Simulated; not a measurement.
# B6Si, PBE0: a self-consistent calculation at fixed positions

Program: an electronic-structure code (development build), plane waves with its own PAW datasets. The cell is strained, with displaced atoms. It was generated, and needn't be a real material.

## Input

Lengths are in Å, energies in eV and positions fractional. Keys for the starting density, mixing and convergence are left out.

```yaml
crystal:
  lattice:
    - [4.105322, -0.113592, 0.013531]
    - [-0.113592, 4.25521, -0.062796]
    - [0.013531, -0.062796, 4.147564]
  atoms:
    - { symbol: B, position: [0.215866, 0.496573, 0.499522] }
    - { symbol: B, position: [0.492711, 0.214793, 0.491172] }
    - { symbol: B, position: [0.790461, 0.487134, 0.485977] }
    - { symbol: B, position: [0.494492, 0.795051, 0.490689] }
    - { symbol: B, position: [0.491925, 0.507336, 0.207133] }
    - { symbol: B, position: [0.501777, 0.500117, 0.791272] }
    - { symbol: Si, position: [0.007862, 0.001179, 0.004567] }
kpoints:
  mp_grid: { grid: [3, 3, 3], shift: [0, 0, 0] }
magnetization:
  spin_polarized: false
scf:
  occupations: { method: fermi_dirac }
hamiltonian:
  pseudopotentials: { kind: paw }
  xc: pbe0
basis:
  ecutwfc: 420
```

## Result

The hybrid ran on the mesh above. Its free energy and density were then corrected to a 5×4×4 mesh, by adding the change that a PBE run showed between the two meshes.

- Free energy: -1568.8157 eV per cell, -224.1165 eV per atom (its zero depends on the PAW datasets)
- Valence electrons: 22
- k-points at the start of the run: 14
- Spin: not polarised

Electrons near each atom are the smooth valence density's integral over a sphere (radii in Å: B 1.15, Si 1.40). The spheres may overlap, only waves up to 11 Å⁻¹ are summed, and the values aren't ionic charges.

| Atom | Electrons |
|---|---|
| B 1 | 3.74 |
| B 2 | 3.61 |
| B 3 | 3.57 |
| B 4 | 3.46 |
| B 5 | 3.70 |
| B 6 | 3.54 |
| Si 7 | 2.35 |

Long-wave Fourier components of the smooth valence density, as its integral over the cell times exp(-iG·r), in electrons:

| h k l | d, Å | Re | Im |
|---|---|---|---|
| 0 1 0 | 4.249 | -5.51 | -0.17 |
| 0 0 1 | 4.146 | -5.33 | -0.47 |
| 1 0 0 | 4.101 | -5.40 | -0.35 |
| 1 -1 0 | 3.034 | 2.33 | 0.10 |
| 0 1 -1 | 3.012 | 2.23 | 0.13 |
| 0 1 1 | 2.925 | 2.17 | 0.28 |
| 1 0 1 | 2.923 | 2.14 | 0.21 |
| 1 0 -1 | 2.908 | 2.08 | -0.02 |
| 1 1 0 | 2.874 | 2.17 | -0.04 |
| 1 -1 1 | 2.478 | 2.02 | 0.04 |
| 1 -1 -1 | 2.420 | 1.80 | -0.03 |
| 1 1 -1 | 2.380 | 1.68 | -0.06 |
| 1 1 1 | 2.344 | 1.43 | -0.02 |
| 0 2 0 | 2.124 | 1.64 | 0.16 |

This state isn't known to be the ground state.
